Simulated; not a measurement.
# Hg4Na2, a composed functional: a self-consistent calculation at fixed positions

Program: an electronic-structure code (development build), plane waves with its own PAW datasets. The cell is a known structure type with other elements put in, then strained and with its atoms displaced. It was generated, and needn't be a real material.

## Input

Lengths are in Å, energies in eV and positions fractional. Keys for the starting density, mixing and convergence are left out.

```yaml
crystal:
  lattice:
    - [2.269178, 4.011224, -0.041602]
    - [-2.214522, 3.979668, 0.006656]
    - [-0.07499, -0.031353, 7.031213]
  atoms:
    - { symbol: Hg, position: [0.256308, 0.372544, 0.029427] }
    - { symbol: Hg, position: [0.72371, 0.617291, 0.521394] }
    - { symbol: Hg, position: [0.359616, 0.285133, 0.477399] }
    - { symbol: Hg, position: [0.682705, 0.735658, 0.99579] }
    - { symbol: Na, position: [0.06025, 0.923089, 0.24075] }
    - { symbol: Na, position: [0.018995, 0.037875, 0.720306] }
kpoints:
  mp_grid: { grid: [3, 3, 2], shift: [0, 0, 0] }
magnetization:
  spin_polarized: false
scf:
  occupations: { method: fermi_dirac }
hamiltonian:
  pseudopotentials: { kind: paw }
  xc:
    exchange: pbe
    correlation: pbe
    exx: { coeff: 0.486, omega: 0.149 }
basis:
  ecutwfc: 420
```

## Result

The hybrid ran on the mesh above. Its free energy and density were then corrected to a 5×5×3 mesh, by adding the change that a PBE run showed between the two meshes.

- Free energy: -58251.4063 eV per cell, -9708.5677 eV per atom (its zero depends on the PAW datasets)
- Valence electrons: 98
- k-points at the start of the run: 10
- Spin: not polarised

Electrons near each atom are the smooth valence density's integral over a sphere (radii in Å: Hg 1.40, Na 1.40). The spheres may overlap, only waves up to 11 Å⁻¹ are summed, and the values aren't ionic charges.

| Atom | Electrons |
|---|---|
| Hg 1 | 19.00 |
| Hg 2 | 18.83 |
| Hg 3 | 18.82 |
| Hg 4 | 18.99 |
| Na 5 | 8.47 |
| Na 6 | 8.43 |

Long-wave Fourier components of the smooth valence density, as its integral over the cell times exp(-iG·r), in electrons:

| h k l | d, Å | Re | Im |
|---|---|---|---|
| 0 0 1 | 7.030 | -1.05 | -3.13 |
| 1 1 0 | 3.995 | -26.9 | 0.94 |
| 1 0 0 | 3.933 | -4.65 | -1.68 |
| 0 1 0 | 3.887 | -12.5 | 1.28 |
| 0 0 2 | 3.515 | 40.7 | -7.57 |
| 1 1 -1 | 3.486 | -14.8 | 3.20 |
| 1 0 -1 | 3.466 | 11.9 | -5.17 |
| 1 1 1 | 3.461 | 1.85 | 5.44 |
| 0 1 1 | 3.422 | 1.09 | 9.94 |
| 1 0 1 | 3.399 | -4.10 | -2.68 |
| 0 1 -1 | 3.381 | 1.96 | 7.31 |
| 1 0 -2 | 2.651 | -25.4 | 9.67 |
| 1 1 -2 | 2.650 | -38.5 | 3.77 |
| 1 1 2 | 2.628 | -43.1 | 1.91 |

This state isn't known to be the ground state.
